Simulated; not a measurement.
# O10Sr2CsTa3, a composed functional: a self-consistent calculation at fixed positions

Program: an electronic-structure code (development build), plane waves with its own PAW datasets. The cell is strained, with displaced atoms. It was generated, and needn't be a real material.

## Input

Lengths are in Å, energies in eV and positions fractional. Keys for the starting density, mixing and convergence are left out.

```yaml
crystal:
  lattice:
    - [3.92928639, -0.02687695, -0.05586744]
    - [-0.02687695, 3.81524672, 0.0464037]
    - [-0.22260862, 0.1848995, 15.50261353]
  atoms:
    - { symbol: O, position: [0.99383563, 0.50332264, 0.25753159] }
    - { symbol: O, position: [0.5062664, 0.99725857, 0.25980697] }
    - { symbol: O, position: [0.00132321, 0.51195842, 0.74643197] }
    - { symbol: O, position: [0.49529594, 0.99649077, 0.74506854] }
    - { symbol: Sr, position: [0.4914626, 0.49930125, 0.14381111] }
    - { symbol: Sr, position: [0.50605633, 0.49639897, 0.86176538] }
    - { symbol: O, position: [0.98217105, 0.00028594, 0.39357198] }
    - { symbol: O, position: [0.98593609, 0.98567005, 0.60383196] }
    - { symbol: Cs, position: [0.51128825, 0.5005632, 0.50260037] }
    - { symbol: Ta, position: [0.99236932, 0.0087358, 0.28122444] }
    - { symbol: Ta, position: [0.00476048, 0.00232023, 0.71730314] }
    - { symbol: O, position: [0.98700763, 0.01240089, 0.12892619] }
    - { symbol: O, position: [0.00169287, 0.99255091, 0.8759287] }
    - { symbol: O, position: [0.00063323, 0.50672724, 0.00146268] }
    - { symbol: O, position: [0.50207935, 0.99887667, 0.00063232] }
    - { symbol: Ta, position: [0.00511066, 0.99608852, 0.9989388] }
kpoints:
  mp_grid: { grid: [5, 5, 2], shift: [0.0, 0.5, 0.5] }
magnetization:
  spin_polarized: false
scf:
  occupations: { method: fermi_dirac }
  lower_state_search: "off"
hamiltonian:
  pseudopotentials: { kind: paw }
  xc: { exchange: { slater: 0.72, b88: 0.28 }, correlation: pbe }
basis:
  ecutwfc: 420
```

## Result

- Free energy: -47062.0268 eV per cell, -2941.3767 eV per atom (its zero depends on the PAW datasets)
- Energy extrapolated to zero smearing: -47062.0268 eV per cell
- Valence electrons: 128
- k-points at the start of the run: 25
- Spin: not polarised

Electrons near each atom are the smooth valence density's integral over a sphere (radii in Å: O 0.95, Sr 1.40, Cs 1.40, Ta 1.40). The spheres may overlap, only waves up to 11 Å⁻¹ are summed, and the values aren't ionic charges.

| Atom | Electrons |
|---|---|
| O 1 | 5.81 |
| O 2 | 5.76 |
| O 3 | 5.78 |
| O 4 | 5.74 |
| Sr 5 | 8.08 |
| Sr 6 | 8.07 |
| O 7 | 5.73 |
| O 8 | 5.71 |
| Cs 9 | 6.67 |
| Ta 10 | 12.44 |
| Ta 11 | 12.25 |
| O 12 | 5.66 |
| O 13 | 5.70 |
| O 14 | 5.84 |
| O 15 | 5.78 |
| Ta 16 | 12.42 |

Long-wave Fourier components of the smooth valence density, as the integral over the cell of the density times exp(-iG·r), in electrons:

| h k l | d, Å | Re | Im |
|---|---|---|---|
| 0 0 1 | 15.495 | 21.0 | -0.32 |
| 0 0 2 | 7.747 | -14.5 | 0.39 |
| 0 0 3 | 5.165 | 12.1 | 1.46 |
| 1 0 0 | 3.928 | 28.7 | 1.78 |
| 0 0 4 | 3.874 | 24.0 | -0.14 |
| 1 0 -1 | 3.833 | -0.21 | -1.07 |
| 0 1 0 | 3.814 | 28.4 | 0.74 |
| 1 0 1 | 3.782 | 2.21 | -1.29 |
| 0 1 1 | 3.724 | -0.59 | -0.09 |
| 0 1 -1 | 3.683 | 1.95 | 0.01 |
| 1 0 -2 | 3.544 | -5.41 | 0.03 |
| 1 0 2 | 3.464 | -6.08 | -0.02 |
| 0 1 2 | 3.455 | -5.56 | 0.63 |
| 0 1 -2 | 3.390 | -5.50 | 0.20 |

This state isn't known to be the ground state.
